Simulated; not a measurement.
# Ga3LaPd2, a composed functional: a self-consistent calculation at fixed positions

Program: an electronic-structure code (development build), plane waves with its own PAW datasets. The cell matches entry 1527127 of the Crystallography Open Database, at 1.040 times its volume per atom.

## Input

Lengths are in Å, energies in eV and positions fractional. Keys for the starting density, mixing and convergence are left out.

```yaml
crystal:
  lattice:
    - [5.515603, 0.0, 0.0]
    - [-2.757801, 4.776653, 0.0]
    - [0.0, 0.0, 4.332161]
  atoms:
    - { symbol: Ga, position: [0.5, 0.0, 0.5] }
    - { symbol: Ga, position: [0.5, 0.5, 0.5] }
    - { symbol: Ga, position: [0.0, 0.5, 0.5] }
    - { symbol: La, position: [0.0, 0.0, 0.0] }
    - { symbol: Pd, position: [0.3333, 0.6667, 0.0] }
    - { symbol: Pd, position: [0.6666, 0.3333, 0.0] }
kpoints:
  mp_grid: { grid: [4, 4, 4], shift: [0.0, 0.0, 0.0] }
magnetization:
  spin_polarized: false
scf:
  occupations: { method: fermi_dirac }
  lower_state_search: "off"
hamiltonian:
  pseudopotentials: { kind: paw }
  xc: { exchange: r2scan, correlation: pbesol }
basis:
  ecutwfc: 500
```

## Result

- Free energy: -31653.4578 eV per cell, -5275.5763 eV per atom (its zero depends on the PAW datasets)
- Energy extrapolated to zero smearing: -31653.3757 eV per cell
- Valence electrons: 86
- k-points at the start of the run: 21
- Spin: not polarised

Electrons near each atom are the smooth valence density's integral over a sphere (radii in Å: Ga 1.40, La 1.40, Pd 1.40). The spheres may overlap, only waves up to 11 Å⁻¹ are summed, and the values aren't ionic charges.

| Atom | Electrons |
|---|---|
| Ga 1 | 12.09 |
| Ga 2 | 12.09 |
| Ga 3 | 12.09 |
| La 4 | 8.13 |
| Pd 5 | 17.45 |
| Pd 6 | 17.45 |

Long-wave Fourier components of the smooth valence density, as its integral over the cell times exp(-iG·r), in electrons:

| h k l | d, Å | Re | Im |
|---|---|---|---|
| 0 1 0 | 4.777 | -19.1 | 0.00 |
| 1 0 0 | 4.777 | -19.1 | 0.00 |
| 1 -1 0 | 4.777 | -19.1 | 0.00 |
| 0 0 1 | 4.332 | 3.40 | 0.00 |
| 0 1 1 | 3.209 | 1.52 | 0.00 |
| 0 1 -1 | 3.209 | 1.52 | 0.00 |
| 1 -1 1 | 3.209 | 1.51 | 0.00 |
| 1 -1 -1 | 3.209 | 1.51 | 0.00 |
| 1 0 1 | 3.209 | 1.51 | 0.00 |
| 1 0 -1 | 3.209 | 1.51 | 0.00 |
| 1 -2 0 | 2.758 | 16.4 | 0.01 |
| 1 1 0 | 2.758 | 16.4 | 0.01 |
| 2 -1 0 | 2.758 | 16.4 | 0.01 |
| 0 2 0 | 2.388 | 16.7 | 0.00 |

This state isn't known to be the ground state.
